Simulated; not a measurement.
# Cl2Sr3O5Co2, a composed functional: a self-consistent calculation at fixed positions

Program: an electronic-structure code (development build), plane waves with its own PAW datasets. The cell matches entry 1525986 of the Crystallography Open Database, at 1.001 times its volume per atom.

## Input

Lengths are in Å, energies in eV and positions fractional. Keys for the starting density, mixing and convergence are left out.

```yaml
crystal:
  lattice:
    - [-1.94616851, 1.94616851, 11.94282966]
    - [1.94616851, -1.94616851, 11.94282966]
    - [1.94616851, 1.94616851, -11.94282966]
  atoms:
    - { symbol: Cl, position: [0.29297, 0.29297, 0.0] }
    - { symbol: Cl, position: [0.70703, 0.70703, 0.0] }
    - { symbol: Sr, position: [0.15625, 0.15625, 0.0] }
    - { symbol: Sr, position: [0.84375, 0.84375, 0.0] }
    - { symbol: Sr, position: [0.0, 0.0, 0.0] }
    - { symbol: O, position: [0.5, 0.5, 0.0] }
    - { symbol: O, position: [0.08984, 0.58984, 0.5] }
    - { symbol: O, position: [0.58984, 0.08984, 0.5] }
    - { symbol: O, position: [0.91016, 0.41016, 0.5] }
    - { symbol: O, position: [0.41016, 0.91016, 0.5] }
    - { symbol: Co, position: [0.41992, 0.41992, 0.0] }
    - { symbol: Co, position: [0.58008, 0.58008, 0.0] }
kpoints:
  mp_grid: { grid: [5, 5, 6], shift: [0.5, 0.5, 0.0] }
magnetization:
  spin_polarized: false
scf:
  occupations: { method: gaussian, width: 0.1151 }
  lower_state_search: "off"
hamiltonian:
  pseudopotentials: { kind: paw }
  xc:
    exchange: { pbe: { weight: 1.0, kappa: 1.144, mu: 0.2065 } }
    correlation: pbesol
basis:
  ecutwfc: 420
```

## Result

- Free energy: -25916.2445 eV per cell, -2159.6870 eV per atom (its zero depends on the PAW datasets)
- Energy extrapolated to zero smearing: -25916.1901 eV per cell
- Valence electrons: 108
- k-points at the start of the run: 48
- Spin: not polarised

Electrons near each atom are the smooth valence density's integral over a sphere (radii in Å: Cl 1.28, Sr 1.40, O 0.95, Co 1.39). The spheres may overlap, only waves up to 11 Å⁻¹ are summed, and the values aren't ionic charges.

| Atom | Electrons |
|---|---|
| Cl 1 | 6.28 |
| Cl 2 | 6.28 |
| Sr 3 | 8.13 |
| Sr 4 | 8.13 |
| Sr 5 | 7.99 |
| O 6 | 5.64 |
| O 7 | 5.66 |
| O 8 | 5.66 |
| O 9 | 5.66 |
| O 10 | 5.66 |
| Co 11 | 17.21 |
| Co 12 | 17.21 |

Long-wave Fourier components of the smooth valence density, as its integral over the cell times exp(-iG·r), in electrons:

| h k l | d, Å | Re | Im |
|---|---|---|---|
| 1 1 -1 | 11.943 | 24.4 | 0.00 |
| 2 2 -2 | 5.971 | -19.6 | 0.00 |
| 3 3 -3 | 3.981 | -24.7 | 0.00 |
| 0 1 0 | 3.842 | -19.1 | 0.00 |
| 0 1 -1 | 3.842 | -19.1 | 0.00 |
| 1 0 0 | 3.842 | -19.1 | 0.00 |
| 1 0 -1 | 3.842 | -19.1 | 0.00 |
| 1 2 -2 | 3.497 | -5.66 | 0.00 |
| 1 2 -1 | 3.497 | -5.66 | 0.00 |
| 2 1 -1 | 3.497 | -5.66 | 0.00 |
| 2 1 -2 | 3.497 | -5.66 | 0.00 |
| 2 3 -3 | 3.018 | 15.1 | 0.00 |
| 2 3 -2 | 3.018 | 15.1 | 0.00 |
| 3 2 -3 | 3.018 | 15.1 | 0.00 |

This state isn't known to be the ground state.
